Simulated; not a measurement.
# Br4Rb2I2Pd, a composed functional: a self-consistent calculation at fixed positions

Program: an electronic-structure code (development build), plane waves with its own PAW datasets. The cell is a slab in vacuum. It was generated, and needn't be a real material.

## Input

Lengths are in Å, energies in eV and positions fractional. Keys for the starting density, mixing and convergence are left out.

```yaml
crystal:
  lattice:
    - [7.553015, 0.0, 0.0]
    - [-1.942523, 7.286761, 0.0]
    - [0.0, 0.0, 18.263458]
  atoms:
    - { symbol: Br, position: [0.099693, 0.094775, 0.067138] }
    - { symbol: Br, position: [0.792186, 0.393134, 0.265822] }
    - { symbol: Br, position: [0.604063, 0.600682, 0.129062] }
    - { symbol: Br, position: [0.406942, 0.814539, 0.26871] }
    - { symbol: Rb, position: [0.098584, 0.596845, 0.096819] }
    - { symbol: Rb, position: [0.608061, 0.108378, 0.10099] }
    - { symbol: I, position: [0.936113, 0.947693, 0.271224] }
    - { symbol: I, position: [0.249656, 0.254508, 0.269144] }
    - { symbol: Pd, position: [0.606046, 0.596397, 0.263466] }
kpoints:
  mp_grid: { grid: [3, 3, 1], shift: [0.0, 0.0, 0.0] }
magnetization:
  spin_polarized: false
scf:
  occupations: { method: fermi_dirac, width: 0.1314 }
  lower_state_search: "off"
hamiltonian:
  pseudopotentials: { kind: paw }
  xc: { exchange: { rpw86: 0.13, rpbe: 0.87 }, correlation: lyp }
basis:
  ecutwfc: 420
```

## Result

- Free energy: -39764.0960 eV per cell, -4418.2329 eV per atom (its zero depends on the PAW datasets)
- Energy extrapolated to zero smearing: -39763.9735 eV per cell
- Valence electrons: 98
- k-points at the start of the run: 5
- Spin: not polarised

Electrons near each atom are the smooth valence density's integral over a sphere (radii in Å: Br 1.40, Rb 1.40, I 1.40, Pd 1.40). The spheres may overlap, only waves up to 11 Å⁻¹ are summed, and the values aren't ionic charges.

| Atom | Electrons |
|---|---|
| Br 1 | 6.02 |
| Br 2 | 6.12 |
| Br 3 | 6.06 |
| Br 4 | 6.03 |
| Rb 5 | 7.41 |
| Rb 6 | 7.41 |
| I 7 | 14.98 |
| I 8 | 14.98 |
| Pd 9 | 17.20 |

Long-wave Fourier components of the smooth valence density, as its integral over the cell times exp(-iG·r), in electrons:

| h k l | d, Å | Re | Im |
|---|---|---|---|
| 0 0 1 | 18.264 | 17.8 | -82.5 |
| 0 0 2 | 9.132 | -51.0 | -12.7 |
| 1 0 0 | 7.298 | -1.70 | 3.65 |
| 0 1 0 | 7.287 | -1.76 | 0.41 |
| 1 0 1 | 6.777 | 6.04 | 3.09 |
| 1 0 -1 | 6.777 | -3.47 | -4.30 |
| 0 1 1 | 6.768 | 2.15 | 2.42 |
| 0 1 -1 | 6.768 | -1.15 | -4.27 |
| 0 0 3 | 6.088 | 11.7 | 30.6 |
| 1 -1 0 | 5.985 | 33.3 | 0.07 |
| 1 0 2 | 5.701 | 7.39 | -4.29 |
| 1 0 -2 | 5.701 | 4.84 | -7.26 |
| 0 1 2 | 5.696 | 5.80 | -0.99 |
| 0 1 -2 | 5.696 | 4.47 | -5.31 |

This state isn't known to be the ground state.
